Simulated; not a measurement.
# BiRe, r2SCAN: a self-consistent calculation at fixed positions

Program: an electronic-structure code (development build), plane waves with its own PAW datasets. The cell is a known structure type with other elements put in, then strained and with its atoms displaced. It was generated, and needn't be a real material.

## Input

Lengths are in Å, energies in eV and positions fractional. Keys for the starting density, mixing and convergence are left out.

```yaml
crystal:
  lattice:
    - [3.585315, 0.027721, 0.073178]
    - [0.027721, 3.378639, -0.021868]
    - [0.073178, -0.021868, 3.510863]
  atoms:
    - { symbol: Bi, position: [0.54359, 0.415822, 0.543378] }
    - { symbol: Re, position: [0.081253, 0.055304, 0.016726] }
kpoints:
  mp_grid: { grid: [5, 5, 5], shift: [0.5, 0.5, 0.5] }
magnetization:
  spin_polarized: false
scf:
  occupations: { method: cold, width: 0.238 }
  lower_state_search: "off"
hamiltonian:
  pseudopotentials: { kind: paw }
  xc: r2scan
basis:
  ecutwfc: 500
```

## Result

- Free energy: -23288.7933 eV per cell, -11644.3966 eV per atom (its zero depends on the PAW datasets)
- Energy extrapolated to zero smearing: -23288.7930 eV per cell
- Valence electrons: 30
- k-points at the start of the run: 63
- Spin: not polarised

Electrons near each atom are the smooth valence density's integral over a sphere (radii in Å: Bi 1.40, Re 1.40). The spheres may overlap, only waves up to 11 Å⁻¹ are summed, and the values aren't ionic charges.

| Atom | Electrons |
|---|---|
| Bi 1 | 13.02 |
| Re 2 | 13.50 |

Long-wave Fourier components of the smooth valence density, as its integral over the cell times exp(-iG·r), in electrons:

| h k l | d, Å | Re | Im |
|---|---|---|---|
| 1 0 0 | 3.583 | -0.47 | -2.26 |
| 0 0 1 | 3.508 | 0.72 | 1.47 |
| 0 1 0 | 3.378 | 0.99 | -7.68 |
| 1 0 1 | 2.560 | 11.1 | -7.30 |
| 1 1 0 | 2.478 | 10.2 | -3.38 |
| 1 0 -1 | 2.456 | 12.0 | -2.56 |
| 0 1 -1 | 2.450 | 10.4 | 2.80 |
| 1 -1 0 | 2.438 | 10.5 | -5.39 |
| 0 1 1 | 2.418 | 11.4 | -1.23 |
| 1 1 1 | 2.042 | -1.88 | -3.81 |
| 1 -1 1 | 2.038 | 2.39 | 2.76 |
| 1 1 -1 | 2.006 | -0.50 | -5.33 |
| 1 -1 -1 | 1.968 | 0.74 | 1.89 |
| 2 0 0 | 1.791 | 4.84 | -4.88 |

This state isn't known to be the ground state.
